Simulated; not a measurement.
# La4Zn10Sn2, r2SCAN: a self-consistent calculation at fixed positions

Program: an electronic-structure code (development build), plane waves with its own PAW datasets. The cell is a crystal's, with a point defect. It was generated, and needn't be a real material.

## Input

Lengths are in Å, energies in eV and positions fractional. Keys for the starting density, mixing and convergence are left out.

```yaml
crystal:
  lattice:
    - [4.53909, 0.064355, -0.049046]
    - [2.151089, -8.226735, -0.064606]
    - [0.098443, -0.043709, -8.775473]
  atoms:
    - { symbol: La, position: [0.820496, 0.396195, 0.764912] }
    - { symbol: La, position: [0.19503, 0.57803, 0.241109] }
    - { symbol: La, position: [0.002398, 0.011137, 0.003153] }
    - { symbol: La, position: [0.952437, 0.992567, 0.507677] }
    - { symbol: Zn, position: [0.452317, 0.110637, 0.739176] }
    - { symbol: Sn, position: [0.545154, 0.891481, 0.257857] }
    - { symbol: Zn, position: [0.200559, 0.635221, 0.891076] }
    - { symbol: Zn, position: [0.75748, 0.402887, 0.39672] }
    - { symbol: Zn, position: [0.805837, 0.37509, 0.136284] }
    - { symbol: Sn, position: [0.220824, 0.615953, 0.608685] }
    - { symbol: Zn, position: [0.372053, 0.298365, 0.970791] }
    - { symbol: Zn, position: [0.670539, 0.690616, 0.465665] }
    - { symbol: Zn, position: [0.683214, 0.670798, 0.993811] }
    - { symbol: Zn, position: [0.35273, 0.304713, 0.497547] }
    - { symbol: Zn, position: [0.63792, 0.792518, 0.763159] }
    - { symbol: Zn, position: [0.367829, 0.20465, 0.249521] }
kpoints:
  mp_grid: { grid: [4, 2, 2], shift: [0.5, 0.0, 0.0] }
magnetization:
  spin_polarized: false
scf:
  occupations: { method: gaussian, width: 0.1678 }
  lower_state_search: "off"
hamiltonian:
  pseudopotentials: { kind: paw }
  xc: r2scan
basis:
  ecutwfc: 500
```

## Result

- Free energy: -70398.1924 eV per cell, -4399.8870 eV per atom (its zero depends on the PAW datasets)
- Energy extrapolated to zero smearing: -70398.1198 eV per cell
- Valence electrons: 192
- k-points at the start of the run: 8
- Spin: not polarised

Electrons near each atom are the smooth valence density's integral over a sphere (radii in Å: La 1.40, Zn 1.40, Sn 1.40). The spheres may overlap, only waves up to 11 Å⁻¹ are summed, and the values aren't ionic charges.

| Atom | Electrons |
|---|---|
| La 1 | 8.28 |
| La 2 | 8.33 |
| La 3 | 8.15 |
| La 4 | 8.17 |
| Zn 5 | 11.35 |
| Sn 6 | 12.53 |
| Zn 7 | 11.53 |
| Zn 8 | 11.58 |
| Zn 9 | 11.44 |
| Sn 10 | 12.55 |
| Zn 11 | 11.40 |
| Zn 12 | 11.61 |
| Zn 13 | 11.53 |
| Zn 14 | 11.48 |
| Zn 15 | 11.36 |
| Zn 16 | 11.41 |

Long-wave Fourier components of the smooth valence density, as its integral over the cell times exp(-iG·r), in electrons:

| h k l | d, Å | Re | Im |
|---|---|---|---|
| 0 0 1 | 8.774 | -1.76 | -1.61 |
| 0 1 0 | 8.256 | -23.3 | 0.96 |
| 0 1 1 | 6.044 | -12.9 | 0.41 |
| 0 1 -1 | 5.982 | 14.3 | -1.45 |
| 1 0 0 | 4.407 | -28.2 | 4.02 |
| 0 0 2 | 4.387 | 3.48 | 8.95 |
| 1 1 0 | 4.343 | -24.9 | 3.31 |
| 0 2 0 | 4.128 | -20.4 | -3.21 |
| 1 0 1 | 3.968 | 11.3 | 0.49 |
| 1 1 1 | 3.930 | -12.7 | -1.37 |
| 1 0 -1 | 3.909 | -4.03 | -1.99 |
| 0 1 2 | 3.890 | -21.7 | -1.99 |
| 0 1 -2 | 3.857 | -12.0 | 5.46 |
| 1 1 -1 | 3.856 | 13.0 | -3.86 |

This state isn't known to be the ground state.
